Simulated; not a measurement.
# MoC, RPBE: a self-consistent calculation at fixed positions

Program: an electronic-structure code (development build), plane waves with its own PAW datasets. The cell is a known structure type with other elements put in, at an estimated volume. It was generated, and needn't be a real material.

## Input

Lengths are in Å, energies in eV and positions fractional. Keys for the starting density, mixing and convergence are left out.

```yaml
crystal:
  lattice:
    - [2.87867871, 0.0, 0.0]
    - [-1.43933935, 2.49301218, 0.0]
    - [0.0, 0.0, 2.81151576]
  atoms:
    - { symbol: Mo, position: [0.0, 0.0, 0.0] }
    - { symbol: C, position: [0.6667, 0.3333, 0.5] }
kpoints:
  mp_grid: { grid: [7, 7, 6], shift: [0.0, 0.0, 0.0] }
magnetization:
  spin_polarized: false
scf:
  occupations: { method: fermi_dirac }
  lower_state_search: "off"
hamiltonian:
  pseudopotentials: { kind: paw }
  xc: rpbe
basis:
  ecutwfc: 420
```

## Result

- Free energy: -5215.4090 eV per cell, -2607.7045 eV per atom (its zero depends on the PAW datasets)
- Energy extrapolated to zero smearing: -5215.4012 eV per cell
- Valence electrons: 18
- k-points at the start of the run: 64
- Spin: not polarised

Electrons near each atom are the smooth valence density's integral over a sphere (radii in Å: Mo 1.40, C 1.06). The spheres may overlap, only waves up to 11 Å⁻¹ are summed, and the values aren't ionic charges.

| Atom | Electrons |
|---|---|
| Mo 1 | 13.28 |
| C 2 | 4.04 |

Long-wave Fourier components of the smooth valence density, as its integral over the cell times exp(-iG·r), in electrons:

| h k l | d, Å | Re | Im |
|---|---|---|---|
| 0 0 1 | 2.812 | 4.96 | 0.00 |
| 0 1 0 | 2.493 | 5.22 | -1.60 |
| 1 0 0 | 2.493 | 5.22 | 1.60 |
| 1 -1 0 | 2.493 | 5.22 | -1.60 |
| 0 1 1 | 1.865 | 4.26 | 0.88 |
| 0 1 -1 | 1.865 | 4.26 | 0.88 |
| 1 0 1 | 1.865 | 4.26 | -0.88 |
| 1 0 -1 | 1.865 | 4.26 | -0.88 |
| 1 -1 1 | 1.865 | 4.26 | 0.88 |
| 1 -1 -1 | 1.865 | 4.26 | 0.88 |
| 1 1 0 | 1.439 | 2.32 | 0.00 |
| 1 -2 0 | 1.439 | 2.32 | 0.00 |
| 2 -1 0 | 1.439 | 2.32 | 0.00 |
| 0 0 2 | 1.406 | 2.15 | 0.00 |

This state isn't known to be the ground state.
